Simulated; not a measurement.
# Cd2Tm2, PBE +U: a self-consistent calculation at fixed positions

Program: an electronic-structure code (development build), plane waves with its own PAW datasets. The cell matches entry 1524774 of the Crystallography Open Database, at 1.028 times its volume per atom.

## Input

Lengths are in Å, energies in eV and positions fractional. Keys for the starting density, mixing and convergence are left out.

```yaml
crystal:
  lattice:
    - [3.67907691, 0.0, 0.0]
    - [0.0, 3.67907691, 0.0]
    - [0.0, 0.0, 7.35815382]
  atoms:
    - { symbol: Cd, position: [0.0, 0.0, 0.0], spin: 0.0 }
    - { symbol: Cd, position: [0.0, 0.0, 0.5], spin: 0.0 }
    - { symbol: Tm, position: [0.5, 0.5, 0.25], spin: 2.0 }
    - { symbol: Tm, position: [0.5, 0.5, 0.75], spin: -2.0 }
kpoints:
  mp_grid: { grid: [5, 5, 3], shift: [0.0, 0.0, 0.5] }
magnetization:
  spin_polarized: true
scf:
  occupations: { method: fermi_dirac }
hamiltonian:
  pseudopotentials: { kind: paw }
  xc: pbe
  hubbard:
    projectors: all-electron-ortho-atomic
    sites: [{ species: Tm, l: f, u_eff: 5.52 }]
basis:
  ecutwfc: 420
```

## Result

- Free energy: -42332.4320 eV per cell, -10583.1080 eV per atom (its zero depends on the PAW datasets)
- Energy extrapolated to zero smearing: -42332.4013 eV per cell
- Valence electrons: 86
- k-points at the start of the run: 38 (the crystal's symmetry wasn't imposed)
- Spin: collinear
- Total spin moment of the cell: about 0.0 μB

Electrons near each atom are the smooth valence density's integral over a sphere (radii in Å: Cd 1.40, Tm 1.40). The spheres may overlap, only waves up to 11 Å⁻¹ are summed, and the values aren't ionic charges. The spin moments are the program's own, from other spheres that don't overlap.

| Atom | Electrons | Spin moment, μB |
|---|---|---|
| Cd 1 | 18.81 | 0.00 |
| Cd 2 | 18.81 | 0.00 |
| Tm 3 | 21.00 | 1.03 |
| Tm 4 | 21.00 | -1.03 |

Long-wave Fourier components of the smooth valence density, as its integral over the cell times exp(-iG·r), in electrons:

| h k l | d, Å | Re | Im |
|---|---|---|---|
| 0 0 2 | 3.679 | -4.71 | 0.00 |
| 0 1 0 | 3.679 | -4.73 | 0.00 |
| 1 0 0 | 3.679 | -4.73 | 0.00 |
| 0 1 2 | 2.602 | 53.2 | 0.00 |
| 0 1 -2 | 2.602 | 53.2 | 0.00 |
| 1 0 2 | 2.602 | 53.2 | 0.00 |
| 1 0 -2 | 2.602 | 53.2 | 0.00 |
| 1 1 0 | 2.602 | 53.2 | 0.00 |
| 1 -1 0 | 2.602 | 53.2 | 0.00 |
| 1 1 2 | 2.124 | -5.31 | 0.00 |
| 1 1 -2 | 2.124 | -5.31 | 0.00 |
| 1 -1 2 | 2.124 | -5.31 | 0.00 |
| 1 -1 -2 | 2.124 | -5.31 | 0.00 |
| 0 0 4 | 1.839 | 38.0 | 0.00 |

This state isn't known to be the ground state. An open f shell has many self-consistent states, and a run often ends in a higher one.
